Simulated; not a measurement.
# PrAg, PBE: a self-consistent calculation at fixed positions

Program: an electronic-structure code (development build), plane waves with its own PAW datasets. The cell is disordered. It was generated, and needn't be a real material.

## Input

Lengths are in Å, energies in eV and positions fractional. Keys for the starting density, mixing and convergence are left out.

```yaml
crystal:
  lattice:
    - [4.005627, 1.00745, 0.318936]
    - [0.098228, 3.735693, 0.923839]
    - [0.044147, 0.109475, 3.959011]
  atoms:
    - { symbol: Pr, position: [0.351611, 0.809349, 0.287277] }
    - { symbol: Ag, position: [0.80435, 0.007858, 0.740435] }
kpoints:
  mp_grid: { grid: [5, 5, 5], shift: [0.0, 0.5, 0.0] }
magnetization:
  spin_polarized: false
scf:
  occupations: { method: fermi_dirac }
  lower_state_search: "off"
hamiltonian:
  pseudopotentials: { kind: paw }
  xc: pbe
basis:
  ecutwfc: 420
```

## Result

- Free energy: -14524.1043 eV per cell, -7262.0521 eV per atom (its zero depends on the PAW datasets)
- Energy extrapolated to zero smearing: -14523.8505 eV per cell
- Valence electrons: 32
- k-points at the start of the run: 63
- Spin: not polarised

Electrons near each atom are the smooth valence density's integral over a sphere (radii in Å: Pr 1.40, Ag 1.40). The spheres may overlap, only waves up to 11 Å⁻¹ are summed, and the values aren't ionic charges.

| Atom | Electrons |
|---|---|
| Pr 1 | 10.43 |
| Ag 2 | 18.15 |

Long-wave Fourier components of the smooth valence density, as its integral over the cell times exp(-iG·r), in electrons:

| h k l | d, Å | Re | Im |
|---|---|---|---|
| 1 0 0 | 3.977 | 0.41 | 7.88 |
| 0 0 1 | 3.816 | -2.60 | 7.42 |
| 0 1 0 | 3.577 | 16.6 | 5.75 |
| 1 1 0 | 3.099 | 7.98 | 6.97 |
| 0 1 1 | 3.016 | 4.46 | 9.40 |
| 1 0 1 | 2.784 | -14.5 | 7.17 |
| 1 1 1 | 2.741 | -15.7 | 2.15 |
| 1 0 -1 | 2.724 | 15.2 | -6.46 |
| 1 -1 0 | 2.366 | -0.76 | 10.7 |
| 0 1 -1 | 2.333 | -4.75 | -9.40 |
| 1 1 -1 | 2.169 | 10.5 | -1.76 |
| 1 -1 -1 | 2.166 | 8.49 | -6.28 |
| 2 0 0 | 1.988 | -7.08 | 7.50 |
| 2 1 0 | 1.974 | -8.41 | 5.62 |

This state isn't known to be the ground state.
